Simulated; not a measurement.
# Pd3Ag3Cs3, PBE: a self-consistent calculation at fixed positions

Program: an electronic-structure code (development build), plane waves with its own PAW datasets. The cell is a known structure type with other elements put in, then strained and with its atoms displaced. It was generated, and needn't be a real material.

## Input

Lengths are in Å, energies in eV and positions fractional. Keys for the starting density, mixing and convergence are left out.

```yaml
crystal:
  lattice:
    - [3.933668, 6.885469, -0.047649]
    - [-3.763353, 6.787137, 0.064611]
    - [-0.056087, 0.004893, 3.902539]
  atoms:
    - { symbol: Pd, position: [0.99168, 0.998332, 0.483593] }
    - { symbol: Ag, position: [0.233735, 0.752194, 0.999592] }
    - { symbol: Ag, position: [0.766951, 0.993488, 0.986675] }
    - { symbol: Ag, position: [0.015232, 0.243251, 0.010115] }
    - { symbol: Cs, position: [0.592054, 0.404057, 0.500985] }
    - { symbol: Cs, position: [0.400023, 0.010641, 0.486749] }
    - { symbol: Cs, position: [0.99297, 0.58811, 0.500667] }
    - { symbol: Pd, position: [0.359703, 0.321113, 0.999363] }
    - { symbol: Pd, position: [0.662616, 0.663511, 0.017535] }
kpoints:
  mp_grid: { grid: [3, 3, 5], shift: [0.5, 0.0, 0.0] }
magnetization:
  spin_polarized: false
scf:
  occupations: { method: methfessel_paxton, width: 0.2901 }
  lower_state_search: "off"
hamiltonian:
  pseudopotentials: { kind: paw }
  xc: pbe
basis:
  ecutwfc: 420
```

## Result

- Free energy: -60698.1697 eV per cell, -6744.2411 eV per atom (its zero depends on the PAW datasets)
- Energy extrapolated to zero smearing: -60698.1761 eV per cell
- Valence electrons: 138
- k-points at the start of the run: 23
- Spin: not polarised

Electrons near each atom are the smooth valence density's integral over a sphere (radii in Å: Pd 1.40, Ag 1.40, Cs 1.40). The spheres may overlap, only waves up to 11 Å⁻¹ are summed, and the values aren't ionic charges.

| Atom | Electrons |
|---|---|
| Pd 1 | 17.33 |
| Ag 2 | 18.06 |
| Ag 3 | 18.11 |
| Ag 4 | 18.05 |
| Cs 5 | 6.78 |
| Cs 6 | 6.78 |
| Cs 7 | 6.77 |
| Pd 8 | 17.29 |
| Pd 9 | 17.25 |

Long-wave Fourier components of the smooth valence density, as its integral over the cell times exp(-iG·r), in electrons:

| h k l | d, Å | Re | Im |
|---|---|---|---|
| 1 1 0 | 6.835 | 14.4 | 2.74 |
| 1 0 0 | 6.778 | 13.7 | 0.56 |
| 0 1 0 | 6.633 | 14.4 | -0.60 |
| 2 1 0 | 3.965 | 21.0 | -18.9 |
| 0 0 1 | 3.901 | 44.6 | -2.88 |
| 1 2 0 | 3.878 | 20.5 | 22.6 |
| 1 -1 0 | 3.846 | 25.0 | 15.2 |
| 2 2 0 | 3.417 | -9.45 | 8.34 |
| 1 0 -1 | 3.417 | -8.56 | 0.05 |
| 0 1 1 | 3.402 | -7.59 | 0.36 |
| 1 1 1 | 3.393 | -10.8 | 0.51 |
| 2 0 0 | 3.389 | -2.65 | 0.46 |
| 1 1 -1 | 3.384 | -4.05 | 1.03 |
| 1 0 1 | 3.347 | -8.61 | -2.17 |

This state isn't known to be the ground state.
